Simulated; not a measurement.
# GaMn3NPbO3Zr, a composed functional: a self-consistent calculation at fixed positions

Program: an electronic-structure code (development build), plane waves with its own PAW datasets. The cell is a stack of two films. It was generated, and needn't be a real material.

## Input

Lengths are in Å, energies in eV and positions fractional. Keys for the starting density, mixing and convergence are left out.

```yaml
crystal:
  lattice:
    - [4.012849, -0.027687, 0.010754]
    - [0.027801, -3.990914, -0.002678]
    - [0.02353, 0.005836, 8.894975]
  atoms:
    - { symbol: Ga, position: [0.51096, 0.505095, 0.303162], spin: 0.0 }
    - { symbol: Mn, position: [0.480352, 0.974667, 0.060646], spin: 4.5 }
    - { symbol: Mn, position: [0.009345, 0.382167, 0.123502], spin: -4.5 }
    - { symbol: Mn, position: [0.951884, 0.937392, 0.287711], spin: 4.5 }
    - { symbol: "N", position: [0.006698, 0.92546, 0.107242], spin: 0.0 }
    - { symbol: Pb, position: [0.094692, 0.757041, 0.855096], spin: 0.0 }
    - { symbol: O, position: [0.614471, 0.764832, 0.621234], spin: 0.0 }
    - { symbol: O, position: [0.625817, 0.216741, 0.847711], spin: 0.0 }
    - { symbol: O, position: [0.176588, 0.225568, 0.584711], spin: 0.0 }
    - { symbol: Zr, position: [0.648867, 0.290912, 0.593581], spin: 0.0 }
kpoints:
  mp_grid: { grid: [5, 5, 2], shift: [0.0, 0.0, 0.5] }
magnetization:
  spin_polarized: true
scf:
  occupations: { method: methfessel_paxton, width: 0.0533 }
hamiltonian:
  pseudopotentials: { kind: paw }
  xc: { exchange: r2scan, correlation: pbe }
basis:
  ecutwfc: 500
```

## Result

- Free energy: -33705.3599 eV per cell, -3370.5360 eV per atom (its zero depends on the PAW datasets)
- Energy extrapolated to zero smearing: -33705.3599 eV per cell
- Valence electrons: 107
- k-points at the start of the run: 25
- Spin: collinear
- Total spin moment of the cell: about 3.6 μB

Electrons near each atom are the smooth valence density's integral over a sphere (radii in Å: Ga 1.40, Mn 1.40, N 1.02, Pb 1.40, O 0.95, Zr 1.40). The spheres may overlap, only waves up to 11 Å⁻¹ are summed, and the values aren't ionic charges. The spin moments are the program's own, from other spheres that don't overlap.

| Atom | Electrons | Spin moment, μB |
|---|---|---|
| Ga 1 | 12.15 | -0.07 |
| Mn 2 | 14.59 | 3.38 |
| Mn 3 | 15.02 | -2.86 |
| Mn 4 | 15.29 | 2.46 |
| N 5 | 5.47 | -0.02 |
| Pb 6 | 11.91 | 0.01 |
| O 7 | 5.79 | 0.01 |
| O 8 | 5.59 | 0.07 |
| O 9 | 5.78 | 0.00 |
| Zr 10 | 10.59 | -0.01 |

Long-wave Fourier components of the smooth valence density, as its integral over the cell times exp(-iG·r), in electrons:

| h k l | d, Å | Re | Im |
|---|---|---|---|
| 0 0 1 | 8.895 | 12.6 | -15.9 |
| 0 0 2 | 4.447 | -7.78 | -15.8 |
| 1 0 0 | 4.013 | 3.11 | 5.17 |
| 0 1 0 | 3.991 | 7.87 | -2.47 |
| 1 0 1 | 3.665 | 8.92 | -15.6 |
| 1 0 -1 | 3.650 | 7.39 | 1.16 |
| 0 1 -1 | 3.643 | 8.61 | 5.66 |
| 0 1 1 | 3.639 | 10.1 | 4.96 |
| 1 0 2 | 2.987 | -7.86 | -4.36 |
| 0 1 -2 | 2.972 | 19.7 | -4.54 |
| 1 0 -2 | 2.971 | -10.4 | -4.42 |
| 0 1 2 | 2.968 | -7.98 | -9.02 |
| 0 0 3 | 2.965 | 3.07 | 10.8 |
| 1 1 0 | 2.849 | 7.00 | 3.51 |

This state isn't known to be the ground state.
